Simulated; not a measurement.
# F6P2, r2SCAN: a self-consistent calculation at fixed positions

Program: an electronic-structure code (development build), plane waves with its own PAW datasets. The cell is a known structure type with other elements put in, at an estimated volume. It was generated, and needn't be a real material.

## Input

Lengths are in Å, energies in eV and positions fractional. Keys for the starting density, mixing and convergence are left out.

```yaml
crystal:
  lattice:
    - [2.406384, -4.650337, 0.0]
    - [2.406384, -1.702557, -4.327464]
    - [5.696572, 0.0, 0.0]
  atoms:
    - { symbol: F, position: [0.38, 0.75, 0.75] }
    - { symbol: F, position: [0.12, 0.38, 0.75] }
    - { symbol: F, position: [0.75, 0.12, 0.75] }
    - { symbol: F, position: [0.62, 0.25, 0.25] }
    - { symbol: F, position: [0.88, 0.62, 0.25] }
    - { symbol: F, position: [0.25, 0.88, 0.25] }
    - { symbol: P, position: [0.0, 0.0, 0.0] }
    - { symbol: P, position: [0.5, 0.5, 0.5] }
kpoints:
  mp_grid: { grid: [4, 4, 4], shift: [0.0, 0.0, 0.5] }
magnetization:
  spin_polarized: false
scf:
  occupations: { method: fermi_dirac }
  lower_state_search: "off"
hamiltonian:
  pseudopotentials: { kind: paw }
  xc: r2scan
basis:
  ecutwfc: 500
```

## Result

- Free energy: -6372.7081 eV per cell, -796.5885 eV per atom (its zero depends on the PAW datasets)
- Energy extrapolated to zero smearing: -6372.7081 eV per cell
- Valence electrons: 52
- k-points at the start of the run: 10
- Spin: not polarised

Electrons near each atom are the smooth valence density's integral over a sphere (radii in Å: F 0.96, P 1.39). The spheres may overlap, only waves up to 11 Å⁻¹ are summed, and the values aren't ionic charges.

| Atom | Electrons |
|---|---|
| F 1 | 6.67 |
| F 2 | 6.67 |
| F 3 | 6.67 |
| F 4 | 6.67 |
| F 5 | 6.67 |
| F 6 | 6.67 |
| P 7 | 4.13 |
| P 8 | 4.13 |

Long-wave Fourier components of the smooth valence density, as its integral over the cell times exp(-iG·r), in electrons:

| h k l | d, Å | Re | Im |
|---|---|---|---|
| 0 1 1 | 3.843 | 8.78 | 0.00 |
| 1 0 1 | 3.843 | 8.78 | 0.00 |
| 1 1 0 | 3.843 | 8.78 | 0.00 |
| 0 1 -1 | 2.830 | -1.44 | 0.00 |
| 1 0 -1 | 2.830 | -1.44 | 0.00 |
| 1 1 2 | 2.830 | -1.44 | 0.00 |
| 1 -1 0 | 2.618 | -12.3 | 0.00 |
| 1 2 1 | 2.618 | -12.3 | 0.00 |
| 2 1 1 | 2.618 | -12.3 | 0.00 |
| 0 0 2 | 2.414 | -26.8 | 0.00 |
| 1 -1 -1 | 2.301 | 22.4 | 0.00 |
| 1 2 0 | 2.301 | 22.4 | 0.00 |
| 1 2 2 | 2.301 | -22.4 | 0.00 |
| 1 -1 1 | 2.301 | -22.4 | 0.00 |

This state isn't known to be the ground state.
